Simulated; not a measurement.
# Re2Pb2Cl2F8, a composed functional: a self-consistent calculation at fixed positions

Program: an electronic-structure code (development build), plane waves with its own PAW datasets. The cell is a known structure type with other elements put in, at an estimated volume. It was generated, and needn't be a real material.

## Input

Lengths are in Å, energies in eV and positions fractional. Keys for the starting density, mixing and convergence are left out.

```yaml
crystal:
  lattice:
    - [5.913139, 0.0, 0.0]
    - [0.0, 9.826325, 0.0]
    - [0.0, 0.0, 4.648893]
  atoms:
    - { symbol: Re, position: [0.0, 0.13176, 0.24821] }
    - { symbol: Re, position: [0.5, 0.86824, 0.74821] }
    - { symbol: Pb, position: [0.5, 0.32266, 0.7156] }
    - { symbol: Pb, position: [0.0, 0.67734, 0.2156] }
    - { symbol: Cl, position: [0.5, 0.5359, 0.1625] }
    - { symbol: Cl, position: [0.0, 0.4641, 0.6625] }
    - { symbol: F, position: [0.0, 0.9567, 0.143] }
    - { symbol: F, position: [0.5, 0.0433, 0.643] }
    - { symbol: F, position: [0.2526, 0.2225, 0.139] }
    - { symbol: F, position: [0.2474, 0.7775, 0.639] }
    - { symbol: F, position: [0.7474, 0.2225, 0.139] }
    - { symbol: F, position: [0.7526, 0.7775, 0.639] }
    - { symbol: F, position: [0.0, 0.133, 0.622] }
    - { symbol: F, position: [0.5, 0.867, 0.122] }
kpoints:
  mp_grid: { grid: [3, 2, 4], shift: [0.5, 0.0, 0.5] }
magnetization:
  spin_polarized: false
scf:
  occupations: { method: fermi_dirac, width: 0.0683 }
  lower_state_search: "off"
hamiltonian:
  pseudopotentials: { kind: paw }
  xc: { exchange: rpbe, correlation: vwn5 }
basis:
  ecutwfc: 420
```

## Result

- Free energy: -54733.7023 eV per cell, -3909.5502 eV per atom (its zero depends on the PAW datasets)
- Energy extrapolated to zero smearing: -54733.6520 eV per cell
- Valence electrons: 128
- k-points at the start of the run: 8
- Spin: not polarised

Electrons near each atom are the smooth valence density's integral over a sphere (radii in Å: Re 1.40, Pb 1.40, Cl 1.28, F 0.96). The spheres may overlap, only waves up to 11 Å⁻¹ are summed, and the values aren't ionic charges.

| Atom | Electrons |
|---|---|
| Re 1 | 15.22 |
| Re 2 | 15.22 |
| Pb 3 | 11.72 |
| Pb 4 | 11.72 |
| Cl 5 | 6.21 |
| Cl 6 | 6.21 |
| F 7 | 6.84 |
| F 8 | 6.84 |
| F 9 | 6.83 |
| F 10 | 6.83 |
| F 11 | 6.83 |
| F 12 | 6.83 |
| F 13 | 6.89 |
| F 14 | 6.89 |

Long-wave Fourier components of the smooth valence density, as its integral over the cell times exp(-iG·r), in electrons:

| h k l | d, Å | Re | Im |
|---|---|---|---|
| 0 1 0 | 9.826 | 21.7 | 0.00 |
| 1 1 0 | 5.066 | 0.00 | -6.22 |
| 1 -1 0 | 5.066 | 0.00 | 6.22 |
| 0 2 0 | 4.913 | -19.3 | 0.00 |
| 0 1 1 | 4.202 | -6.51 | -2.32 |
| 0 1 -1 | 4.202 | 6.51 | -2.32 |
| 1 2 0 | 3.779 | 0.00 | -35.6 |
| 1 -2 0 | 3.779 | 0.00 | 35.6 |
| 1 0 1 | 3.655 | -2.05 | -29.6 |
| 1 0 -1 | 3.655 | -2.05 | 29.6 |
| 1 1 1 | 3.425 | 4.15 | -15.6 |
| 1 1 -1 | 3.425 | 4.15 | 15.6 |
| 1 -1 1 | 3.425 | 4.15 | -15.6 |
| 1 -1 -1 | 3.425 | 4.15 | 15.6 |

This state isn't known to be the ground state.
